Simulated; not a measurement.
# I6Sm4, a composed functional: a self-consistent calculation at fixed positions

Program: an electronic-structure code (development build), plane waves with its own PAW datasets. The cell is a known structure type with other elements put in, at an estimated volume. It was generated, and needn't be a real material.

## Input

Lengths are in Å, energies in eV and positions fractional. Keys for the starting density, mixing and convergence are left out.

```yaml
crystal:
  lattice:
    - [7.325257, 0.0, 0.0]
    - [0.0, 7.325257, 0.0]
    - [0.0, 0.0, 7.325257]
  atoms:
    - { symbol: I, position: [0.0, 0.5, 0.5] }
    - { symbol: I, position: [0.0, 0.5, 0.0] }
    - { symbol: I, position: [0.5, 0.0, 0.5] }
    - { symbol: I, position: [0.0, 0.0, 0.5] }
    - { symbol: I, position: [0.5, 0.0, 0.0] }
    - { symbol: I, position: [0.5, 0.5, 0.0] }
    - { symbol: Sm, position: [0.25, 0.25, 0.25] }
    - { symbol: Sm, position: [0.25, 0.75, 0.75] }
    - { symbol: Sm, position: [0.75, 0.75, 0.25] }
    - { symbol: Sm, position: [0.75, 0.25, 0.75] }
kpoints:
  mp_grid: { grid: [3, 3, 3], shift: [0.5, 0.5, 0.5] }
magnetization:
  spin_polarized: false
scf:
  occupations: { method: fermi_dirac }
  lower_state_search: "off"
hamiltonian:
  pseudopotentials: { kind: paw }
  xc:
    exchange: { pbe: { weight: 1.0, kappa: 1.077, mu: 0.1666 } }
    correlation: pbesol
basis:
  ecutwfc: 420
```

## Result

- Free energy: -77647.9086 eV per cell, -7764.7909 eV per atom (its zero depends on the PAW datasets)
- Energy extrapolated to zero smearing: -77646.1071 eV per cell
- Valence electrons: 166
- k-points at the start of the run: 4
- Spin: not polarised

Electrons near each atom are the smooth valence density's integral over a sphere (radii in Å: I 1.40, Sm 1.40). The spheres may overlap, only waves up to 11 Å⁻¹ are summed, and the values aren't ionic charges.

| Atom | Electrons |
|---|---|
| I 1 | 15.20 |
| I 2 | 15.20 |
| I 3 | 15.20 |
| I 4 | 15.20 |
| I 5 | 15.20 |
| I 6 | 15.20 |
| Sm 7 | 13.76 |
| Sm 8 | 13.76 |
| Sm 9 | 13.76 |
| Sm 10 | 13.76 |

Long-wave Fourier components of the smooth valence density, as its integral over the cell times exp(-iG·r), in electrons:

| h k l | d, Å | Re | Im |
|---|---|---|---|
| 0 1 1 | 5.180 | -27.9 | 0.00 |
| 0 1 -1 | 5.180 | -27.9 | 0.00 |
| 1 0 1 | 5.180 | -27.9 | 0.00 |
| 1 0 -1 | 5.180 | -27.9 | 0.00 |
| 1 1 0 | 5.180 | -27.9 | 0.00 |
| 1 -1 0 | 5.180 | -27.9 | 0.00 |
| 1 1 1 | 4.229 | 0.00 | 45.2 |
| 1 1 -1 | 4.229 | 0.00 | -45.2 |
| 1 -1 1 | 4.229 | 0.00 | -45.2 |
| 1 -1 -1 | 4.229 | 0.00 | 45.2 |
| 0 0 2 | 3.663 | 29.6 | 0.00 |
| 0 2 0 | 3.663 | 29.6 | 0.00 |
| 2 0 0 | 3.663 | 29.6 | 0.00 |
| 1 1 2 | 2.990 | -20.1 | 0.00 |

This state isn't known to be the ground state.
